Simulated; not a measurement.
# Cr2O2Cl2, r2SCAN0: a self-consistent calculation at fixed positions

Program: an electronic-structure code (development build), plane waves with its own PAW datasets. The cell is a known structure type with other elements put in, then strained and with its atoms displaced. It was generated, and needn't be a real material.

## Input

Lengths are in Å, energies in eV and positions fractional. Keys for the starting density, mixing and convergence are left out.

```yaml
crystal:
  lattice:
    - [3.79832, -0.041649, 0.04793]
    - [-0.034846, 3.067977, -0.031228]
    - [0.103725, -0.080776, 7.978008]
  atoms:
    - { symbol: Cr, position: [0.249974, 0.300522, 0.094319], spin: 3.0 }
    - { symbol: Cr, position: [0.71621, 0.768469, 0.909637], spin: -3.0 }
    - { symbol: O, position: [0.253597, 0.812113, 0.97417] }
    - { symbol: O, position: [0.752476, 0.202928, 0.041247] }
    - { symbol: Cl, position: [0.228495, 0.727171, 0.322056] }
    - { symbol: Cl, position: [0.761622, 0.335988, 0.702388] }
kpoints:
  mp_grid: { grid: [3, 4, 1], shift: [0, 0, 0] }
magnetization:
  spin_polarized: true
scf:
  occupations: { method: fermi_dirac }
hamiltonian:
  pseudopotentials: { kind: paw }
  xc: r2scan0
basis:
  ecutwfc: 500
```

## Result

The hybrid ran on the mesh above. Its free energy and density were then corrected to a 5×6×3 mesh, by adding the change that an r2SCAN run showed between the two meshes.

- Free energy: -10070.2173 eV per cell, -1678.3696 eV per atom (its zero depends on the PAW datasets)
- Valence electrons: 54
- k-points at the start of the run: 7
- Spin: collinear
- Total spin moment of the cell: about 0.0 μB

Electrons near each atom are the smooth valence density's integral over a sphere (radii in Å: Cr 1.40, O 0.95, Cl 1.28). The spheres may overlap, only waves up to 11 Å⁻¹ are summed, and the values aren't ionic charges. The spin moments are the program's own, from other spheres that don't overlap.

| Atom | Electrons | Spin moment, μB |
|---|---|---|
| Cr 1 | 14.60 | 2.21 |
| Cr 2 | 14.90 | -2.11 |
| O 3 | 6.03 | 0.01 |
| O 4 | 6.00 | -0.02 |
| Cl 5 | 6.32 | 0.02 |
| Cl 6 | 6.41 | -0.02 |

Long-wave Fourier components of the smooth valence density, as its integral over the cell times exp(-iG·r), in electrons:

| h k l | d, Å | Re | Im |
|---|---|---|---|
| 0 0 1 | 7.975 | 28.2 | -0.49 |
| 0 0 2 | 3.987 | 10.9 | 0.01 |
| 1 0 0 | 3.797 | -1.34 | -0.18 |
| 1 0 1 | 3.462 | -18.7 | -0.96 |
| 1 0 -1 | 3.395 | 14.2 | 1.82 |
| 0 1 0 | 3.067 | -1.21 | 0.76 |
| 0 1 -1 | 2.882 | 7.77 | -1.04 |
| 0 1 1 | 2.844 | -3.53 | 0.67 |
| 1 0 2 | 2.785 | -9.73 | -2.24 |
| 1 0 -2 | 2.716 | 7.15 | 0.87 |
| 0 0 3 | 2.658 | 8.85 | -2.03 |
| 0 1 -2 | 2.455 | 23.6 | -2.58 |
| 1 -1 0 | 2.412 | 3.30 | 3.82 |
| 0 1 2 | 2.408 | -16.8 | 4.27 |

This state isn't known to be the ground state. A hybrid can settle in a wrong state on a partly filled d or f shell, so these values are doubtful.
